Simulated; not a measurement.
# Cd3Tm3SrAlO3, a composed functional: a self-consistent calculation at fixed positions

Program: an electronic-structure code (development build), plane waves with its own PAW datasets. The cell is a stack of two films. It was generated, and needn't be a real material.

## Input

Lengths are in Å, energies in eV and positions fractional. Keys for the starting density, mixing and convergence are left out.

```yaml
crystal:
  lattice:
    - [3.843867, -0.068175, 0.007017]
    - [-0.081832, 4.746808, 0.007395]
    - [0.024021, 0.021092, 13.0906]
  atoms:
    - { symbol: Cd, position: [0.340262, 0.499064, 0.118721] }
    - { symbol: Cd, position: [0.369092, 0.973212, 0.339911] }
    - { symbol: Cd, position: [0.359671, 0.523945, 0.552958] }
    - { symbol: Tm, position: [0.87558, 0.011402, 0.107946] }
    - { symbol: Tm, position: [0.860729, 0.478442, 0.334036] }
    - { symbol: Tm, position: [0.814724, 0.00464, 0.562668] }
    - { symbol: Sr, position: [0.028699, 0.113877, 0.773022] }
    - { symbol: Al, position: [0.50122, 0.624094, 0.89995] }
    - { symbol: O, position: [0.993534, 0.624636, 0.887099] }
    - { symbol: O, position: [0.493638, 0.112409, 0.894355] }
    - { symbol: O, position: [0.540249, 0.627145, 0.763162] }
kpoints:
  mp_grid: { grid: [5, 4, 2], shift: [0.0, 0.5, 0.5] }
magnetization:
  spin_polarized: false
scf:
  occupations: { method: fermi_dirac }
  lower_state_search: "off"
hamiltonian:
  pseudopotentials: { kind: paw }
  xc:
    exchange: { pbe: { weight: 1.0, kappa: 1.069, mu: 0.2773 } }
    correlation: pbesol
basis:
  ecutwfc: 420
```

## Result

- Free energy: -69834.2176 eV per cell, -6348.5652 eV per atom (its zero depends on the PAW datasets)
- Energy extrapolated to zero smearing: -69833.6607 eV per cell
- Valence electrons: 160
- k-points at the start of the run: 20
- Spin: not polarised

Electrons near each atom are the smooth valence density's integral over a sphere (radii in Å: Cd 1.40, Tm 1.40, Sr 1.40, Al 1.40, O 0.95). The spheres may overlap, only waves up to 11 Å⁻¹ are summed, and the values aren't ionic charges.

| Atom | Electrons |
|---|---|
| Cd 1 | 18.85 |
| Cd 2 | 18.84 |
| Cd 3 | 18.82 |
| Tm 4 | 20.85 |
| Tm 5 | 20.90 |
| Tm 6 | 20.95 |
| Sr 7 | 8.07 |
| Al 8 | 2.83 |
| O 9 | 5.65 |
| O 10 | 5.55 |
| O 11 | 5.60 |

Long-wave Fourier components of the smooth valence density, as its integral over the cell times exp(-iG·r), in electrons:

| h k l | d, Å | Re | Im |
|---|---|---|---|
| 0 0 1 | 13.091 | -15.8 | -23.7 |
| 0 0 2 | 6.545 | 6.18 | -13.2 |
| 0 1 0 | 4.745 | 3.09 | 1.41 |
| 0 1 1 | 4.465 | -0.55 | 1.74 |
| 0 1 -1 | 4.456 | 3.03 | -6.95 |
| 0 0 3 | 4.364 | -9.26 | -1.24 |
| 0 1 2 | 3.847 | 3.71 | -4.97 |
| 1 0 0 | 3.842 | 2.25 | 6.36 |
| 0 1 -2 | 3.836 | 5.68 | 7.49 |
| 1 0 1 | 3.690 | 4.54 | -7.73 |
| 1 0 -1 | 3.683 | 7.25 | -1.07 |
| 1 0 2 | 3.319 | -0.78 | -0.75 |
| 1 0 -2 | 3.308 | -4.44 | 3.76 |
| 0 0 4 | 3.273 | -43.8 | -65.0 |

This state isn't known to be the ground state.
